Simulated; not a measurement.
# Ge8Ni4Ce4, PBE: a self-consistent calculation at fixed positions

Program: an electronic-structure code (development build), plane waves with its own PAW datasets. The cell is a known structure type with other elements put in, then strained and with its atoms displaced. It was generated, and needn't be a real material.

## Input

Lengths are in Å, energies in eV and positions fractional. Keys for the starting density, mixing and convergence are left out.

```yaml
crystal:
  lattice:
    - [-0.255089, 8.770059, -0.068446]
    - [4.111305, -0.125815, -0.024849]
    - [1.974923, 4.385723, -8.063785]
  atoms:
    - { symbol: Ge, position: [0.441777, 0.465009, 0.155728] }
    - { symbol: Ge, position: [0.53686, 0.555126, 0.89932] }
    - { symbol: Ni, position: [0.625843, 0.381679, 0.291498] }
    - { symbol: Ni, position: [0.044557, 0.303251, 0.307448] }
    - { symbol: Ni, position: [0.410246, 0.64844, 0.679041] }
    - { symbol: Ni, position: [0.860817, 0.650582, 0.702829] }
    - { symbol: Ce, position: [0.184126, 0.131019, 0.61881] }
    - { symbol: Ce, position: [0.79115, 0.817117, 0.433461] }
    - { symbol: Ge, position: [0.065125, 0.557401, 0.862989] }
    - { symbol: Ge, position: [0.919021, 0.414115, 0.141416] }
    - { symbol: Ce, position: [0.237355, 0.027944, 0.962502] }
    - { symbol: Ce, position: [0.79367, 0.057411, 0.999644] }
    - { symbol: Ge, position: [0.541966, 0.205496, 0.623165] }
    - { symbol: Ge, position: [0.846116, 0.218086, 0.627801] }
    - { symbol: Ge, position: [0.473835, 0.771877, 0.392856] }
    - { symbol: Ge, position: [0.146791, 0.750877, 0.399473] }
kpoints:
  mp_grid: { grid: [3, 5, 3], shift: [0.5, 0.0, 0.5] }
magnetization:
  spin_polarized: false
scf:
  occupations: { method: fermi_dirac }
  lower_state_search: "off"
hamiltonian:
  pseudopotentials: { kind: paw }
  xc: pbe
basis:
  ecutwfc: 420
```

## Result

- Free energy: -84026.6062 eV per cell, -5251.6629 eV per atom (its zero depends on the PAW datasets)
- Energy extrapolated to zero smearing: -84026.2729 eV per cell
- Valence electrons: 232
- k-points at the start of the run: 23
- Spin: not polarised

Electrons near each atom are the smooth valence density's integral over a sphere (radii in Å: Ge 1.40, Ni 1.38, Ce 1.40). The spheres may overlap, only waves up to 11 Å⁻¹ are summed, and the values aren't ionic charges.

| Atom | Electrons |
|---|---|
| Ge 1 | 13.15 |
| Ge 2 | 13.24 |
| Ni 3 | 17.98 |
| Ni 4 | 17.84 |
| Ni 5 | 17.99 |
| Ni 6 | 18.13 |
| Ce 7 | 9.53 |
| Ce 8 | 9.60 |
| Ge 9 | 13.54 |
| Ge 10 | 13.58 |
| Ce 11 | 9.41 |
| Ce 12 | 9.48 |
| Ge 13 | 13.30 |
| Ge 14 | 13.53 |
| Ge 15 | 13.15 |
| Ge 16 | 12.94 |

Long-wave Fourier components of the smooth valence density, as its integral over the cell times exp(-iG·r), in electrons:

| h k l | d, Å | Re | Im |
|---|---|---|---|
| 0 0 1 | 8.016 | -24.3 | 3.85 |
| 1 0 1 | 7.739 | 5.46 | -4.69 |
| 1 0 0 | 7.633 | -0.45 | 12.8 |
| 1 0 2 | 4.595 | 14.0 | 0.18 |
| 1 0 -1 | 4.529 | 4.29 | -0.47 |
| 2 0 1 | 4.379 | -28.1 | -8.71 |
| 0 0 2 | 4.008 | -28.2 | -1.69 |
| 0 1 1 | 3.989 | -37.4 | -1.04 |
| 0 1 0 | 3.965 | -48.3 | -2.39 |
| 2 0 2 | 3.869 | 37.6 | 2.07 |
| 2 0 0 | 3.817 | 38.7 | 7.67 |
| 1 -1 0 | 3.806 | -7.29 | 5.52 |
| 1 1 1 | 3.635 | -16.6 | -7.79 |
| 1 -1 -1 | 3.444 | 2.62 | -3.71 |

This state isn't known to be the ground state.
